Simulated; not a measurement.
# Cl4Bi2Ag2S, PBE: a self-consistent calculation at fixed positions

Program: an electronic-structure code (development build), plane waves with its own PAW datasets. The cell is a crystal's, with a point defect. It was generated, and needn't be a real material.

## Input

Lengths are in Å, energies in eV and positions fractional. Keys for the starting density, mixing and convergence are left out.

```yaml
crystal:
  lattice:
    - [3.913886, -0.025738, -0.061106]
    - [2.00138, -6.701568, -0.068119]
    - [0.135784, -0.04835, -8.752097]
  atoms:
    - { symbol: Cl, position: [0.363181, 0.332363, 0.435795] }
    - { symbol: Cl, position: [0.660092, 0.669204, 0.933021] }
    - { symbol: Cl, position: [0.626123, 0.708925, 0.564017] }
    - { symbol: Cl, position: [0.380743, 0.287342, 0.057096] }
    - { symbol: Bi, position: [0.302253, 0.427795, 0.783601] }
    - { symbol: Bi, position: [0.681532, 0.577252, 0.249403] }
    - { symbol: Ag, position: [0.026352, 0.014102, 0.496654] }
    - { symbol: Ag, position: [0.994696, 0.035933, 0.964487] }
    - { symbol: S, position: [0.874969, 0.192516, 0.745935] }
kpoints:
  mp_grid: { grid: [5, 3, 2], shift: [0.0, 0.0, 0.5] }
magnetization:
  spin_polarized: false
scf:
  occupations: { method: gaussian, width: 0.1227 }
  lower_state_search: "off"
hamiltonian:
  pseudopotentials: { kind: paw }
  xc: pbe
total_charge: -1
basis:
  ecutwfc: 420
```

## Result

- Free energy: -45187.6812 eV per cell, -5020.8535 eV per atom (its zero depends on the PAW datasets)
- Energy extrapolated to zero smearing: -45187.6627 eV per cell
- Valence electrons: 103
- k-points at the start of the run: 15
- Spin: not polarised

Electrons near each atom are the smooth valence density's integral over a sphere (radii in Å: Cl 1.28, Bi 1.40, Ag 1.40, S 1.32). The spheres may overlap, only waves up to 11 Å⁻¹ are summed, and the values aren't ionic charges.

| Atom | Electrons |
|---|---|
| Cl 1 | 6.22 |
| Cl 2 | 6.25 |
| Cl 3 | 6.21 |
| Cl 4 | 6.29 |
| Bi 5 | 12.86 |
| Bi 6 | 12.67 |
| Ag 7 | 17.90 |
| Ag 8 | 18.15 |
| S 9 | 5.73 |

Long-wave Fourier components of the smooth valence density, as its integral over the cell times exp(-iG·r), in electrons:

| h k l | d, Å | Re | Im |
|---|---|---|---|
| 0 0 1 | 8.748 | 2.30 | 9.02 |
| 0 1 0 | 6.688 | 4.11 | -9.73 |
| 0 1 1 | 5.341 | 4.88 | 0.65 |
| 0 1 -1 | 5.286 | -10.6 | -9.04 |
| 0 0 2 | 4.374 | 19.0 | 11.8 |
| 1 1 0 | 3.768 | 21.5 | -7.63 |
| 1 0 0 | 3.742 | 12.3 | 0.80 |
| 0 1 2 | 3.679 | 40.4 | -0.52 |
| 0 1 -2 | 3.643 | 33.8 | -3.52 |
| 1 1 1 | 3.503 | -11.1 | 7.28 |
| 1 0 1 | 3.474 | 8.58 | 7.80 |
| 1 1 -1 | 3.420 | 9.05 | -2.22 |
| 1 0 -1 | 3.408 | -9.51 | -4.33 |
| 0 2 0 | 3.344 | 22.1 | -10.8 |

This state isn't known to be the ground state.
